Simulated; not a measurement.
# MnH4O2, a composed functional: a self-consistent calculation at fixed positions

Program: an electronic-structure code (development build), plane waves with its own PAW datasets. The system is an isolated atom, molecule or cluster in a periodic box.

## Input

Lengths are in Å, energies in eV and positions fractional. Keys for the starting density, mixing and convergence are left out.

```yaml
crystal:
  lattice:
    - [13.421056, 0.0, 0.0]
    - [0.0, 13.421056, 0.0]
    - [0.0, 0.0, 13.421056]
  atoms:
    - { symbol: Mn, position: [0.5, 0.5, 0.5], spin: 4.5 }
    - { symbol: H, position: [0.571207373, 0.571207373, 0.571207373] }
    - { symbol: H, position: [0.571207373, 0.428792627, 0.428792627] }
    - { symbol: O, position: [0.412876723, 0.587123277, 0.412876723] }
    - { symbol: H, position: [0.36847097, 0.63152903, 0.448775789] }
    - { symbol: O, position: [0.412876723, 0.412876723, 0.587123277] }
    - { symbol: H, position: [0.422007516, 0.422007516, 0.658297302] }
kpoints:
  mp_grid: { grid: [1, 1, 1], shift: [0, 0, 0] }
magnetization:
  spin_polarized: true
scf:
  occupations: { method: gaussian, width: 0.017 }
hamiltonian:
  pseudopotentials: { kind: paw }
  xc:
    exchange: pbe
    correlation: pbe
    exx: { coeff: 0.466, omega: 0.213 }
basis:
  ecutwfc: 420
```

## Result

- Free energy: -5091.5317 eV per cell, -727.3617 eV per atom (its zero depends on the PAW datasets)
- Valence electrons: 31
- k-points at the start of the run: 1
- Spin: collinear
- Total spin moment of the cell: about 3.0 μB

Electrons near each atom are the smooth valence density's integral over a sphere (radii in Å: Mn 1.40, H 0.66, O 0.95). The spheres may overlap, only waves up to 11 Å⁻¹ are summed, and the values aren't ionic charges. The spin moments are the program's own, from other spheres that don't overlap.

| Atom | Electrons | Spin moment, μB |
|---|---|---|
| Mn 1 | 14.23 | 3.24 |
| H 2 | 0.60 | -0.28 |
| H 3 | 0.59 | -0.31 |
| O 4 | 5.79 | -0.05 |
| H 5 | 1.04 | 0.00 |
| O 6 | 5.77 | -0.10 |
| H 7 | 1.05 | 0.00 |

Long-wave Fourier components of the smooth valence density, as its integral over the cell times exp(-iG·r), in electrons:

| h k l | d, Å | Re | Im |
|---|---|---|---|
| 0 0 1 | 13.421 | -27.9 | 0.37 |
| 0 1 0 | 13.421 | -28.0 | 0.24 |
| 1 0 0 | 13.421 | -28.0 | -6.66 |
| 0 1 1 | 9.490 | 28.9 | -0.69 |
| 0 1 -1 | 9.490 | 21.8 | 0.04 |
| 1 0 1 | 9.490 | 25.5 | 5.11 |
| 1 0 -1 | 9.490 | 25.3 | 5.84 |
| 1 1 0 | 9.490 | 25.7 | 5.34 |
| 1 -1 0 | 9.490 | 25.2 | 5.57 |
| 1 1 1 | 7.749 | -26.5 | -6.07 |
| 1 1 -1 | 7.749 | -20.4 | -2.49 |
| 1 -1 1 | 7.749 | -20.1 | -2.19 |
| 1 -1 -1 | 7.749 | -25.8 | -7.17 |
| 0 0 2 | 6.710 | 20.3 | -0.27 |

This state isn't known to be the ground state.
